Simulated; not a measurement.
# Si4Nd2Ni2, PBE with spin-orbit coupling: a self-consistent calculation at fixed positions

Program: an electronic-structure code (development build), plane waves with its own PAW datasets. The cell is a known structure type with other elements put in, at an estimated volume. It was generated, and needn't be a real material.

## Input

Lengths are in Å, energies in eV and positions fractional. Keys for the starting density, mixing and convergence are left out.

```yaml
crystal:
  lattice:
    - [4.45690365, 0.0, 0.0]
    - [0.0, 4.04047948, 0.0]
    - [-1.74396526, 0.0, 8.04574938]
  atoms:
    - { symbol: Si, position: [0.03642, 0.25, 0.09074] }
    - { symbol: Si, position: [0.96358, 0.75, 0.90926] }
    - { symbol: Si, position: [0.66571, 0.25, 0.49133] }
    - { symbol: Si, position: [0.33429, 0.75, 0.50867] }
    - { symbol: Nd, position: [0.41301, 0.25, 0.79904], spin: 3, spin_axis: [-0.21184, 0.0, 0.97731] }
    - { symbol: Nd, position: [0.58699, 0.75, 0.20096], spin: 3, spin_axis: [-0.21184, 0.0, 0.97731] }
    - { symbol: Ni, position: [0.11787, 0.25, 0.38695], spin: 2, spin_axis: [-0.21184, 0.0, 0.97731] }
    - { symbol: Ni, position: [0.88213, 0.75, 0.61305], spin: 2, spin_axis: [-0.21184, 0.0, 0.97731] }
kpoints:
  mp_grid: { grid: [4, 5, 3], shift: [0.0, 0.0, 0.0] }
magnetization:
  noncollinear: true
  spin_orbit: true
scf:
  occupations: { method: fermi_dirac }
hamiltonian:
  pseudopotentials: { kind: paw_fr }
  xc: pbe
basis:
  ecutwfc: 420
```

## Result

- Free energy: -28905.5280 eV per cell, -3613.1910 eV per atom (its zero depends on the PAW datasets)
- Energy extrapolated to zero smearing: -28905.3696 eV per cell
- Valence electrons: 80
- k-points at the start of the run: 21
- Spin: spinor wavefunctions
- Total spin moment of the cell: about (0.7, 0.0, 6.6) μB

Electrons near each atom are the smooth valence density's integral over a sphere (radii in Å: Si 1.40, Nd 1.40, Ni 1.38). The spheres may overlap, only waves up to 11 Å⁻¹ are summed, and the values aren't ionic charges. The spin moments are the program's own, under a smooth weight round each atom that overlaps its neighbours', so an atom can show some of a neighbour's spin and they needn't add up to the total.

| Atom | Electrons | Spin moment (x, y, z), μB |
|---|---|---|
| Si 1 | 3.39 | 0.00, 0.00, 0.00 |
| Si 2 | 3.39 | 0.00, 0.00, 0.00 |
| Si 3 | 3.64 | 0.00, 0.00, 0.01 |
| Si 4 | 3.64 | 0.00, 0.00, 0.01 |
| Nd 5 | 11.56 | 0.31, 0.00, 2.87 |
| Nd 6 | 11.56 | 0.31, 0.00, 2.87 |
| Ni 7 | 17.92 | 0.01, 0.00, 0.05 |
| Ni 8 | 17.92 | 0.01, 0.00, 0.05 |

Long-wave Fourier components of the smooth valence density, as the integral over the cell of the density times exp(-iG·r), in electrons:

| h k l | d, Å | Re | Im |
|---|---|---|---|
| 0 0 1 | 8.046 | -19.7 | 0.00 |
| 1 0 0 | 4.356 | 9.02 | 0.00 |
| 1 0 -1 | 4.223 | -11.7 | 0.00 |
| 0 0 2 | 4.023 | -4.34 | 0.00 |
| 0 1 1 | 3.611 | -5.94 | 0.00 |
| 0 1 -1 | 3.611 | 5.94 | 0.00 |
| 1 0 1 | 3.530 | -21.5 | 0.00 |
| 1 0 -2 | 3.327 | -9.44 | 0.00 |
| 1 1 0 | 2.962 | -23.6 | 0.00 |
| 1 -1 0 | 2.962 | 23.6 | 0.00 |
| 1 1 -1 | 2.920 | 33.9 | 0.00 |
| 1 -1 -1 | 2.920 | -33.9 | 0.00 |
| 0 1 2 | 2.851 | 31.8 | 0.00 |
| 0 1 -2 | 2.851 | -31.8 | 0.00 |

A later search on this cell and these settings reached a state 1.3 meV per atom lower, so the state above isn't the ground state. An open f shell has many self-consistent states, and a run often ends in a higher one.
